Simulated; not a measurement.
# In4Au2Ca2, a composed functional: a self-consistent calculation at fixed positions

Program: an electronic-structure code (development build), plane waves with its own PAW datasets. The cell matches entry 1510060 of the Crystallography Open Database, at 1.032 times its volume per atom.

## Input

Lengths are in Å, energies in eV and positions fractional. Keys for the starting density, mixing and convergence are left out.

```yaml
crystal:
  lattice:
    - [4.611468, 0.0, 0.0]
    - [2.305734, -5.430487, 0.0]
    - [0.0, 0.0, -7.676752]
  atoms:
    - { symbol: In, position: [0.36418, 0.27164, 0.94871] }
    - { symbol: In, position: [0.63582, 0.72836, 0.44871] }
    - { symbol: In, position: [0.63582, 0.72836, 0.05129] }
    - { symbol: In, position: [0.36418, 0.27164, 0.55129] }
    - { symbol: Au, position: [0.78843, 0.42314, 0.75] }
    - { symbol: Au, position: [0.21157, 0.57686, 0.25] }
    - { symbol: Ca, position: [0.07451, 0.85098, 0.75] }
    - { symbol: Ca, position: [0.92549, 0.14902, 0.25] }
kpoints:
  mp_grid: { grid: [3, 2, 2], shift: [0, 0, 0] }
magnetization:
  spin_polarized: false
scf:
  occupations: { method: gaussian, width: 0.0129 }
hamiltonian:
  pseudopotentials: { kind: paw }
  xc:
    exchange: pbe
    correlation: pbe
    exx: { coeff: 0.196, omega: 0.2 }
basis:
  ecutwfc: 420
```

## Result

The hybrid ran on the mesh above. Its free energy and density were then corrected to a 4×4×3 mesh, by adding the change that a PBE run showed between the two meshes.

- Free energy: -52346.2603 eV per cell, -6543.2825 eV per atom (its zero depends on the PAW datasets)
- Valence electrons: 110
- k-points at the start of the run: 8
- Spin: not polarised

Electrons near each atom are the smooth valence density's integral over a sphere (radii in Å: In 1.40, Au 1.40, Ca 1.40). The spheres may overlap, only waves up to 11 Å⁻¹ are summed, and the values aren't ionic charges.

| Atom | Electrons |
|---|---|
| In 1 | 11.49 |
| In 2 | 11.49 |
| In 3 | 11.49 |
| In 4 | 11.49 |
| Au 5 | 17.92 |
| Au 6 | 17.92 |
| Ca 7 | 8.38 |
| Ca 8 | 8.38 |

Long-wave Fourier components of the smooth valence density, as its integral over the cell times exp(-iG·r), in electrons:

| h k l | d, Å | Re | Im |
|---|---|---|---|
| 0 1 0 | 5.431 | -25.2 | 0.00 |
| 0 1 1 | 4.433 | 14.7 | 0.00 |
| 0 1 -1 | 4.433 | -14.7 | 0.00 |
| 1 0 0 | 4.245 | -5.72 | 0.00 |
| 1 1 0 | 4.245 | -5.71 | 0.00 |
| 0 0 2 | 3.838 | -12.3 | 0.00 |
| 1 0 1 | 3.715 | -12.4 | 0.00 |
| 1 0 -1 | 3.715 | 12.4 | 0.00 |
| 1 1 1 | 3.715 | 12.4 | 0.00 |
| 1 1 -1 | 3.715 | -12.4 | 0.00 |
| 0 1 2 | 3.134 | 11.4 | 0.00 |
| 0 1 -2 | 3.134 | 11.4 | 0.00 |
| 1 2 0 | 2.848 | 11.0 | 0.00 |
| 1 -1 0 | 2.848 | 11.0 | 0.00 |

This state isn't known to be the ground state.
